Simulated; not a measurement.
# Ga4Tb2, PBE: a self-consistent calculation at fixed positions

Program: an electronic-structure code (development build), plane waves with its own PAW datasets. The cell matches entry 1523792 of the Crystallography Open Database, at 0.963 times its volume per atom.

## Input

Lengths are in Å, energies in eV and positions fractional. Keys for the starting density, mixing and convergence are left out.

```yaml
crystal:
  lattice:
    - [2.07791417, 3.59905201, 0.0]
    - [-2.07791417, 3.59905201, 4.04326849]
    - [4.15582834, 0.0, 4.04326849]
  atoms:
    - { symbol: Ga, position: [0.25, 0.4167, 0.0833] }
    - { symbol: Ga, position: [0.75, 0.9167, 0.5833] }
    - { symbol: Ga, position: [0.24995, 0.08335, 0.41665] }
    - { symbol: Ga, position: [0.74995, 0.58335, 0.91665] }
    - { symbol: Tb, position: [0.0, 0.0, 0.0], spin: 6.0 }
    - { symbol: Tb, position: [0.5, 0.5, 0.5], spin: 6.0 }
kpoints:
  mp_grid: { grid: [5, 4, 4], shift: [0.0, 0.5, 0.5] }
magnetization:
  spin_polarized: true
scf:
  occupations: { method: fermi_dirac }
hamiltonian:
  pseudopotentials: { kind: paw }
  xc: pbe
basis:
  ecutwfc: 420
```

## Result

- Free energy: -35023.2732 eV per cell, -5837.2122 eV per atom (its zero depends on the PAW datasets)
- Energy extrapolated to zero smearing: -35023.0705 eV per cell
- Valence electrons: 90
- k-points at the start of the run: 40
- Spin: collinear
- Total spin moment of the cell: about 12.0 μB

Electrons near each atom are the smooth valence density's integral over a sphere (radii in Å: Ga 1.40, Tb 1.40). The spheres may overlap, only waves up to 11 Å⁻¹ are summed, and the values aren't ionic charges. The spin moments are the program's own, from other spheres that don't overlap.

| Atom | Electrons | Spin moment, μB |
|---|---|---|
| Ga 1 | 12.33 | -0.01 |
| Ga 2 | 12.33 | -0.01 |
| Ga 3 | 12.33 | -0.01 |
| Ga 4 | 12.33 | -0.01 |
| Tb 5 | 16.88 | 5.91 |
| Tb 6 | 16.88 | 5.91 |

Long-wave Fourier components of the smooth valence density, as its integral over the cell times exp(-iG·r), in electrons:

| h k l | d, Å | Re | Im |
|---|---|---|---|
| 0 1 1 | 4.043 | -13.8 | 0.00 |
| 0 1 -1 | 3.599 | 6.07 | 0.01 |
| 1 0 1 | 3.599 | 6.07 | -0.01 |
| 1 1 0 | 3.599 | 6.08 | 0.00 |
| 0 2 0 | 2.688 | 38.0 | -0.01 |
| 1 1 2 | 2.688 | 38.0 | 0.01 |
| 1 -1 0 | 2.688 | 38.0 | 0.01 |
| 0 0 2 | 2.688 | 38.0 | 0.01 |
| 1 0 -1 | 2.688 | 38.0 | 0.00 |
| 1 2 1 | 2.688 | 38.0 | 0.00 |
| 1 -1 2 | 2.078 | 44.4 | 0.02 |
| 1 2 -1 | 2.078 | 44.4 | -0.01 |
| 2 1 1 | 2.078 | 44.4 | 0.01 |
| 0 2 2 | 2.022 | 43.3 | 0.00 |

This state isn't known to be the ground state. An open f shell has many self-consistent states, and a run often ends in a higher one.
